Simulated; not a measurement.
# Cu2F6, r2SCAN with spin-orbit coupling: a self-consistent calculation at fixed positions

Program: an electronic-structure code (development build), plane waves with its own PAW datasets. The cell is a known structure type with other elements put in, at an estimated volume. It was generated, and needn't be a real material.

## Input

Lengths are in Å, energies in eV and positions fractional. Keys for the starting density, mixing and convergence are left out.

```yaml
crystal:
  lattice:
    - [0.0, 3.814428, 3.814428]
    - [3.814428, 0.0, 3.814428]
    - [3.814428, 3.814428, 0.0]
  atoms:
    - { symbol: Cu, position: [0.0, 0.0, 0.0], spin: 1, spin_axis: [0.4061, -0.20532, 0.89047] }
    - { symbol: Cu, position: [0.5, 0.5, 0.5], spin: 1, spin_axis: [0.4061, -0.20532, 0.89047] }
    - { symbol: F, position: [0.724, 0.276, 0.276] }
    - { symbol: F, position: [0.276, 0.724, 0.276] }
    - { symbol: F, position: [0.276, 0.724, 0.724] }
    - { symbol: F, position: [0.724, 0.276, 0.724] }
    - { symbol: F, position: [0.276, 0.276, 0.724] }
    - { symbol: F, position: [0.724, 0.724, 0.276] }
kpoints:
  mp_grid: { grid: [4, 4, 4], shift: [0.0, 0.0, 0.0] }
magnetization:
  noncollinear: true
  spin_orbit: true
scf:
  occupations: { method: fermi_dirac }
hamiltonian:
  pseudopotentials: { kind: paw_fr }
  xc: r2scan
basis:
  ecutwfc: 500
```

## Result

- Free energy: -18110.4941 eV per cell, -2263.8118 eV per atom (its zero depends on the PAW datasets)
- Energy extrapolated to zero smearing: -18110.4624 eV per cell
- Valence electrons: 80
- k-points at the start of the run: 36
- Spin: spinor wavefunctions
- Total spin moment of the cell: about (0.0, 0.0, 0.0) μB

Electrons near each atom are the smooth valence density's integral over a sphere (radii in Å: Cu 1.40, F 0.96). The spheres may overlap, only waves up to 11 Å⁻¹ are summed, and the values aren't ionic charges. The spin moments are the program's own, under a smooth weight round each atom that overlaps its neighbours', so an atom can show some of a neighbour's spin and they needn't add up to the total.

| Atom | Electrons | Spin moment (x, y, z), μB |
|---|---|---|
| Cu 1 | 17.98 | 0.29, -0.15, 0.64 |
| Cu 2 | 22.36 | -0.27, 0.14, -0.59 |
| F 3 | 6.76 | -0.02, 0.01, -0.05 |
| F 4 | 6.76 | -0.02, 0.01, -0.05 |
| F 5 | 6.76 | -0.02, 0.01, -0.05 |
| F 6 | 6.76 | -0.02, 0.01, -0.05 |
| F 7 | 6.76 | -0.02, 0.01, -0.05 |
| F 8 | 6.76 | -0.02, 0.01, -0.05 |

Long-wave Fourier components of the smooth valence density, as its integral over the cell times exp(-iG·r), in electrons:

| h k l | d, Å | Re | Im |
|---|---|---|---|
| 1 1 1 | 4.404 | -6.06 | 0.00 |
| 0 0 1 | 4.404 | -6.06 | 0.00 |
| 0 1 0 | 4.404 | -6.06 | 0.00 |
| 1 0 0 | 4.404 | -6.06 | 0.00 |
| 0 1 1 | 3.814 | 43.6 | 0.00 |
| 1 0 1 | 3.814 | 43.6 | 0.00 |
| 1 1 0 | 3.814 | 43.6 | 0.00 |
| 0 1 -1 | 2.697 | 17.8 | 0.00 |
| 1 0 -1 | 2.697 | 17.8 | 0.00 |
| 1 1 2 | 2.697 | 17.8 | 0.00 |
| 1 2 1 | 2.697 | 17.8 | 0.00 |
| 1 -1 0 | 2.697 | 17.8 | 0.00 |
| 2 1 1 | 2.697 | 17.8 | 0.00 |
| 0 2 1 | 2.300 | 1.55 | 0.00 |

This state isn't known to be the ground state.
